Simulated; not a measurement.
# SnMg2, r2SCAN: a self-consistent calculation at fixed positions

Program: an electronic-structure code (development build), plane waves with its own PAW datasets. The cell matches entry 9009041 of the Crystallography Open Database, at 1.009 times its volume per atom.

## Input

Lengths are in Å, energies in eV and positions fractional. Keys for the starting density, mixing and convergence are left out.

```yaml
crystal:
  lattice:
    - [0.0, 3.39294422, 3.39294422]
    - [3.39294422, 0.0, 3.39294422]
    - [3.39294422, 3.39294422, 0.0]
  atoms:
    - { symbol: Sn, position: [0.0, 0.0, 0.0] }
    - { symbol: Mg, position: [0.25, 0.25, 0.25] }
    - { symbol: Mg, position: [0.75, 0.75, 0.75] }
kpoints:
  mp_grid: { grid: [5, 5, 5], shift: [0.0, 0.0, 0.0] }
magnetization:
  spin_polarized: false
scf:
  occupations: { method: fermi_dirac }
  lower_state_search: "off"
hamiltonian:
  pseudopotentials: { kind: paw }
  xc: r2scan
basis:
  ecutwfc: 500
```

## Result

- Free energy: -9892.1810 eV per cell, -3297.3937 eV per atom (its zero depends on the PAW datasets)
- Energy extrapolated to zero smearing: -9892.1764 eV per cell
- Valence electrons: 34
- k-points at the start of the run: 10
- Spin: not polarised

Electrons near each atom are the smooth valence density's integral over a sphere (radii in Å: Sn 1.40, Mg 1.40). The spheres may overlap, only waves up to 11 Å⁻¹ are summed, and the values aren't ionic charges.

| Atom | Electrons |
|---|---|
| Sn 1 | 12.44 |
| Mg 2 | 8.83 |
| Mg 3 | 8.83 |

Long-wave Fourier components of the smooth valence density, as its integral over the cell times exp(-iG·r), in electrons:

| h k l | d, Å | Re | Im |
|---|---|---|---|
| 0 0 1 | 3.918 | 10.1 | 0.00 |
| 0 1 0 | 3.918 | 10.1 | 0.00 |
| 1 0 0 | 3.918 | 10.1 | 0.00 |
| 1 1 1 | 3.918 | 10.1 | 0.00 |
| 0 1 1 | 3.393 | -5.75 | 0.00 |
| 1 0 1 | 3.393 | -5.75 | 0.00 |
| 1 1 0 | 3.393 | -5.75 | 0.00 |
| 0 1 -1 | 2.399 | 19.2 | 0.00 |
| 1 0 -1 | 2.399 | 19.2 | 0.00 |
| 1 1 2 | 2.399 | 19.2 | 0.00 |
| 1 2 1 | 2.399 | 19.2 | 0.00 |
| 1 -1 0 | 2.399 | 19.2 | 0.00 |
| 2 1 1 | 2.399 | 19.2 | 0.00 |
| 0 1 2 | 2.046 | 5.23 | 0.00 |

This state isn't known to be the ground state.
